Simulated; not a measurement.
# Si2S2Zr2, r2SCAN: a self-consistent calculation at fixed positions

Program: an electronic-structure code (development build), plane waves with its own PAW datasets. The cell is strained, with displaced atoms. It was generated, and needn't be a real material.

## Input

Lengths are in Å, energies in eV and positions fractional. Keys for the starting density, mixing and convergence are left out.

```yaml
crystal:
  lattice:
    - [3.456161, -0.009099, 0.062619]
    - [-0.009099, 3.636058, 0.000436]
    - [0.142347, 0.000992, 7.799043]
  atoms:
    - { symbol: Si, position: [0.01103, 0.990184, 0.000705] }
    - { symbol: Si, position: [0.506517, 0.504655, 0.000827] }
    - { symbol: S, position: [0.981486, 0.505274, 0.624408] }
    - { symbol: S, position: [0.502566, 0.995736, 0.380134] }
    - { symbol: Zr, position: [0.997512, 0.497094, 0.269273] }
    - { symbol: Zr, position: [0.513523, 0.006039, 0.734431] }
kpoints:
  mp_grid: { grid: [5, 5, 3], shift: [0.0, 0.5, 0.0] }
magnetization:
  spin_polarized: false
scf:
  occupations: { method: cold, width: 0.0683 }
  lower_state_search: "off"
hamiltonian:
  pseudopotentials: { kind: paw }
  xc: r2scan
basis:
  ecutwfc: 500
```

## Result

- Free energy: -11487.6478 eV per cell, -1914.6080 eV per atom (its zero depends on the PAW datasets)
- Energy extrapolated to zero smearing: -11487.6478 eV per cell
- Valence electrons: 44
- k-points at the start of the run: 38
- Spin: not polarised

Electrons near each atom are the smooth valence density's integral over a sphere (radii in Å: Si 1.40, S 1.32, Zr 1.40). The spheres may overlap, only waves up to 11 Å⁻¹ are summed, and the values aren't ionic charges.

| Atom | Electrons |
|---|---|
| Si 1 | 3.74 |
| Si 2 | 3.74 |
| S 3 | 5.56 |
| S 4 | 5.55 |
| Zr 5 | 10.14 |
| Zr 6 | 10.17 |

Long-wave Fourier components of the smooth valence density, as the integral over the cell of the density times exp(-iG·r), in electrons:

| h k l | d, Å | Re | Im |
|---|---|---|---|
| 0 0 1 | 7.795 | -3.25 | 0.10 |
| 0 0 2 | 3.898 | -10.8 | 0.30 |
| 0 1 0 | 3.636 | 0.00 | -0.04 |
| 1 0 0 | 3.454 | -0.01 | 1.09 |
| 0 1 1 | 3.296 | 0.21 | 8.82 |
| 0 1 -1 | 3.295 | -0.03 | -8.73 |
| 1 0 1 | 3.202 | -0.74 | -8.93 |
| 1 0 -1 | 3.116 | 0.56 | 7.92 |
| 0 1 2 | 2.659 | 0.07 | 2.51 |
| 0 1 -2 | 2.658 | 0.07 | -1.80 |
| 1 0 2 | 2.633 | 0.20 | -2.56 |
| 0 0 3 | 2.598 | 6.85 | -0.23 |
| 1 0 -2 | 2.540 | -0.35 | 1.28 |
| 1 -1 0 | 2.511 | -11.8 | -0.05 |

This state isn't known to be the ground state.
